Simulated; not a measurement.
# Mg4O4H4F4, r2SCAN: a self-consistent calculation at fixed positions

Program: an electronic-structure code (development build), plane waves with its own PAW datasets. The cell is strained, with displaced atoms. It was generated, and needn't be a real material.

## Input

Lengths are in Å, energies in eV and positions fractional. Keys for the starting density, mixing and convergence are left out.

```yaml
crystal:
  lattice:
    - [9.967829, 0.04704, -0.063671]
    - [0.014267, 3.033089, 0.014692]
    - [-0.029391, 0.022361, 4.554005]
  atoms:
    - { symbol: Mg, position: [0.132389, 0.754984, 0.506671] }
    - { symbol: Mg, position: [0.364276, 0.251115, 0.010097] }
    - { symbol: Mg, position: [0.634441, 0.772746, 0.971218] }
    - { symbol: Mg, position: [0.87116, 0.258681, 0.514716] }
    - { symbol: O, position: [0.457749, 0.763066, 0.800534] }
    - { symbol: O, position: [0.045535, 0.261115, 0.267515] }
    - { symbol: O, position: [0.955491, 0.761102, 0.713853] }
    - { symbol: O, position: [0.539845, 0.253439, 0.22506] }
    - { symbol: H, position: [0.927453, 0.718811, 0.920853] }
    - { symbol: H, position: [0.569532, 0.285599, 0.428388] }
    - { symbol: H, position: [0.43037, 0.743512, 0.563846] }
    - { symbol: H, position: [0.080342, 0.267127, 0.07673] }
    - { symbol: F, position: [0.2148, 0.238115, 0.75953] }
    - { symbol: F, position: [0.290941, 0.734902, 0.233705] }
    - { symbol: F, position: [0.701863, 0.256574, 0.74383] }
    - { symbol: F, position: [0.795558, 0.726046, 0.262256] }
kpoints:
  mp_grid: { grid: [2, 6, 4], shift: [0.5, 0.0, 0.5] }
magnetization:
  spin_polarized: false
scf:
  occupations: { method: fermi_dirac }
  lower_state_search: "off"
hamiltonian:
  pseudopotentials: { kind: paw }
  xc: r2scan
basis:
  ecutwfc: 500
```

## Result

- Free energy: -13301.5774 eV per cell, -831.3486 eV per atom (its zero depends on the PAW datasets)
- Energy extrapolated to zero smearing: -13301.5774 eV per cell
- Valence electrons: 96
- k-points at the start of the run: 24
- Spin: not polarised

Electrons near each atom are the smooth valence density's integral over a sphere (radii in Å: Mg 1.40, O 0.95, H 0.66, F 0.96). The spheres may overlap, only waves up to 11 Å⁻¹ are summed, and the values aren't ionic charges.

| Atom | Electrons |
|---|---|
| Mg 1 | 9.73 |
| Mg 2 | 10.25 |
| Mg 3 | 9.93 |
| Mg 4 | 10.02 |
| O 5 | 5.88 |
| O 6 | 5.99 |
| O 7 | 5.98 |
| O 8 | 5.94 |
| H 9 | 0.98 |
| H 10 | 1.04 |
| H 11 | 0.75 |
| H 12 | 1.13 |
| F 13 | 6.82 |
| F 14 | 6.81 |
| F 15 | 6.82 |
| F 16 | 6.79 |

Long-wave Fourier components of the smooth valence density, as its integral over the cell times exp(-iG·r), in electrons:

| h k l | d, Å | Re | Im |
|---|---|---|---|
| 1 0 0 | 9.967 | -0.12 | -0.56 |
| 2 0 0 | 4.983 | -4.62 | 0.31 |
| 0 0 1 | 4.554 | 0.89 | 1.66 |
| 1 0 -1 | 4.162 | -21.6 | -1.71 |
| 1 0 1 | 4.122 | -25.5 | -2.52 |
| 2 0 -1 | 3.383 | -3.05 | 0.75 |
| 2 0 1 | 3.340 | 1.90 | -0.35 |
| 3 0 0 | 3.322 | 0.73 | 1.68 |
| 0 1 0 | 3.033 | -0.38 | -0.17 |
| 1 1 0 | 2.909 | -1.49 | -0.03 |
| 1 -1 0 | 2.894 | -0.45 | -1.07 |
| 3 0 -1 | 2.700 | 22.3 | -1.57 |
| 3 0 1 | 2.667 | 17.5 | 1.35 |
| 2 1 0 | 2.602 | 7.20 | -1.77 |

This state isn't known to be the ground state.
